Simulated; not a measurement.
# Se2Co, a composed functional: a self-consistent calculation at fixed positions

Program: an electronic-structure code (development build), plane waves with its own PAW datasets. The cell is a known structure type with other elements put in, at an estimated volume. It was generated, and needn't be a real material.

## Input

Lengths are in Å, energies in eV and positions fractional. Keys for the starting density, mixing and convergence are left out.

```yaml
crystal:
  lattice:
    - [3.441223, 0.0, 0.0]
    - [-1.720611, 2.980193, 0.0]
    - [0.0, 0.0, 5.609076]
  atoms:
    - { symbol: Se, position: [0.33333, 0.66667, 0.261] }
    - { symbol: Se, position: [0.66667, 0.33333, 0.796] }
    - { symbol: Co, position: [0.0, 0.0, 0.028] }
kpoints:
  mp_grid: { grid: [6, 6, 3], shift: [0.0, 0.0, 0.5] }
magnetization:
  spin_polarized: false
scf:
  occupations: { method: cold, width: 0.1596 }
  lower_state_search: "off"
hamiltonian:
  pseudopotentials: { kind: paw }
  xc: { exchange: { b88: 0.63, pbe: 0.37 }, correlation: lyp }
basis:
  ecutwfc: 420
```

## Result

- Free energy: -16084.1554 eV per cell, -5361.3851 eV per atom (its zero depends on the PAW datasets)
- Energy extrapolated to zero smearing: -16084.1601 eV per cell
- Valence electrons: 49
- k-points at the start of the run: 17
- Spin: not polarised

Electrons near each atom are the smooth valence density's integral over a sphere (radii in Å: Se 1.40, Co 1.39). The spheres may overlap, only waves up to 11 Å⁻¹ are summed, and the values aren't ionic charges.

| Atom | Electrons |
|---|---|
| Se 1 | 15.05 |
| Se 2 | 15.05 |
| Co 3 | 17.10 |

Long-wave Fourier components of the smooth valence density, as the integral over the cell of the density times exp(-iG·r), in electrons:

| h k l | d, Å | Re | Im |
|---|---|---|---|
| 0 0 1 | 5.609 | 18.2 | -3.25 |
| 1 0 0 | 2.980 | 1.77 | 0.00 |
| 1 -1 0 | 2.980 | 1.77 | 0.00 |
| 0 1 0 | 2.980 | 1.77 | 0.00 |
| 0 0 2 | 2.804 | -7.49 | 2.89 |
| 0 1 1 | 2.632 | 27.3 | -4.90 |
| 0 1 -1 | 2.632 | -6.35 | -1.19 |
| 1 0 1 | 2.632 | -6.35 | 1.19 |
| 1 0 -1 | 2.632 | 27.3 | 4.90 |
| 1 -1 1 | 2.632 | 27.3 | -4.90 |
| 1 -1 -1 | 2.632 | -6.35 | -1.19 |
| 1 0 2 | 2.042 | 13.6 | -5.02 |
| 1 0 -2 | 2.042 | 19.2 | 7.11 |
| 1 -1 2 | 2.042 | 19.2 | -7.11 |

This state isn't known to be the ground state. Spin polarisation was switched off, and a magnetic state may lie much lower.
